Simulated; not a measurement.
# NiC2Ag2, PBE: a self-consistent calculation at fixed positions

Program: an electronic-structure code (development build), plane waves with its own PAW datasets. The cell is a slab in vacuum. It was generated, and needn't be a real material.

## Input

Lengths are in Å, energies in eV and positions fractional. Keys for the starting density, mixing and convergence are left out.

```yaml
crystal:
  lattice:
    - [8.258306, 0.0, 0.0]
    - [0.302996, -2.876978, 0.0]
    - [0.0, 0.0, 18.95060656]
  atoms:
    - { symbol: Ni, position: [0.94927, 0.576546, 0.55146555] }
    - { symbol: C, position: [0.8624, 0.07762, 0.51731185] }
    - { symbol: C, position: [0.108506, 0.492503, 0.46548051] }
    - { symbol: Ag, position: [0.633149, 0.723814, 0.44853446] }
    - { symbol: Ag, position: [0.327496, 0.91175, 0.52212381] }
  symmetry: { detect: false, time_reversal: true }
kpoints:
  mp_grid: { grid: [3, 6, 1], shift: [0.5, 0.0, 0.0] }
magnetization:
  spin_polarized: true
scf:
  occupations: { method: gaussian, width: 0.2201 }
  lower_state_search: "off"
hamiltonian:
  pseudopotentials: { kind: paw }
  xc: pbe
efield:
  axis: 3
  dipole_correction: true
basis:
  ecutwfc: 420
```

## Result

- Free energy: -21512.3382 eV per cell, -4302.4676 eV per atom (its zero depends on the PAW datasets)
- Energy extrapolated to zero smearing: -21512.3027 eV per cell
- Valence electrons: 64
- k-points at the start of the run: 10
- Spin: collinear, with every site's spin moment under 0.01 μB

Electrons near each atom are the smooth valence density's integral over a sphere (radii in Å: Ni 1.38, C 1.06, Ag 1.40). The spheres may overlap, only waves up to 11 Å⁻¹ are summed, and the values aren't ionic charges.

| Atom | Electrons |
|---|---|
| Ni 1 | 18.32 |
| C 2 | 3.77 |
| C 3 | 3.07 |
| Ag 4 | 17.85 |
| Ag 5 | 17.87 |

Long-wave Fourier components of the smooth valence density, as its integral over the cell times exp(-iG·r), in electrons:

| h k l | d, Å | Re | Im |
|---|---|---|---|
| 0 0 1 | 18.951 | -61.1 | 1.86 |
| 0 0 2 | 9.475 | 52.9 | -3.72 |
| 1 0 0 | 8.213 | 1.32 | 3.34 |
| 1 0 1 | 7.536 | 2.66 | 4.79 |
| 1 0 -1 | 7.536 | -4.86 | -9.93 |
| 0 0 3 | 6.317 | -40.9 | 5.53 |
| 1 0 2 | 6.206 | -6.57 | -13.1 |
| 1 0 -2 | 6.206 | 7.49 | 13.9 |
| 1 0 3 | 5.007 | 9.93 | 20.2 |
| 1 0 -3 | 5.007 | -8.96 | -14.9 |
| 0 0 4 | 4.738 | 27.2 | -7.22 |
| 2 0 0 | 4.106 | 2.32 | 6.60 |
| 1 0 4 | 4.104 | -12.4 | -25.0 |
| 1 0 -4 | 4.104 | 9.18 | 13.0 |

This state isn't known to be the ground state.
